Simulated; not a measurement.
# SmN, PBE +U with spin-orbit coupling: a self-consistent calculation at fixed positions

Program: an electronic-structure code (development build), plane waves with its own PAW datasets. The cell is a known structure type with other elements put in, at an estimated volume, with no exact symmetry. It was generated, and needn't be a real material.

## Input

Lengths are in Å, energies in eV and positions fractional. Keys for the starting density, mixing and convergence are left out.

```yaml
crystal:
  lattice:
    - [0.0, 2.50328211, 2.50328211]
    - [2.50328211, 0.0, 2.50328211]
    - [2.50328211, 2.50328211, 0.0]
  atoms:
    - { symbol: Sm, position: [0.005111606, 0.996825703, 0.996456891] }
    - { symbol: "N", position: [0.500879713, 0.499639477, 0.496526665] }
kpoints:
  mp_grid: { grid: [6, 6, 6], shift: [0.0, 0.0, 0.0] }
magnetization:
  noncollinear: true
  spin_orbit: true
scf:
  occupations: { method: fermi_dirac, width: 0.0835 }
hamiltonian:
  pseudopotentials: { kind: paw_fr }
  xc: pbe
  hubbard:
    projectors: all-electron-ortho-atomic
    sites: [{ species: Sm, l: f, u_eff: 4.02 }]
basis:
  ecutwfc: 420
```

## Result

- Free energy: -8634.4676 eV per cell, -4317.2338 eV per atom (its zero depends on the PAW datasets)
- Energy extrapolated to zero smearing: -8634.4252 eV per cell
- Valence electrons: 21
- k-points at the start of the run: 112
- Spin: spinor wavefunctions, with every site's spin moment under 0.01 μB

Electrons near each atom are the smooth valence density's integral over a sphere (radii in Å: Sm 1.40, N 1.02). The spheres may overlap, only waves up to 11 Å⁻¹ are summed, and the values aren't ionic charges.

| Atom | Electrons |
|---|---|
| Sm 1 | 13.78 |
| N 2 | 4.79 |

Eigenvalues of the Hubbard occupation matrices (spin and orbital together):

- Sm 1 4f: 0.01 0.01 0.01 0.01 0.01 0.01 0.02 0.02 0.61 0.61 0.98 0.98 0.99 0.99

Long-wave Fourier components of the smooth valence density, as the integral over the cell of the density times exp(-iG·r), in electrons:

| h k l | d, Å | Re | Im |
|---|---|---|---|
| 0 0 1 | 2.890 | 4.94 | 0.11 |
| 0 1 0 | 2.890 | 4.95 | 0.16 |
| 1 0 0 | 2.890 | 4.95 | -0.25 |
| 1 1 1 | 2.890 | 4.95 | 0.02 |
| 0 1 1 | 2.503 | 10.0 | 0.37 |
| 1 0 1 | 2.503 | 10.0 | -0.02 |
| 1 1 0 | 2.503 | 10.0 | -0.10 |
| 0 1 -1 | 1.770 | 5.50 | -0.04 |
| 1 0 -1 | 1.770 | 5.49 | -0.26 |
| 1 1 2 | 1.770 | 5.50 | 0.19 |
| 1 2 1 | 1.770 | 5.49 | 0.15 |
| 1 -1 0 | 1.770 | 5.49 | -0.22 |
| 2 1 1 | 1.770 | 5.49 | -0.07 |
| 0 1 2 | 1.510 | 1.64 | 0.13 |

A later search on this cell and these settings reached a state 2076 meV per atom lower, so the state above isn't the ground state. An open f shell has many self-consistent states, and a run often ends in a higher one.
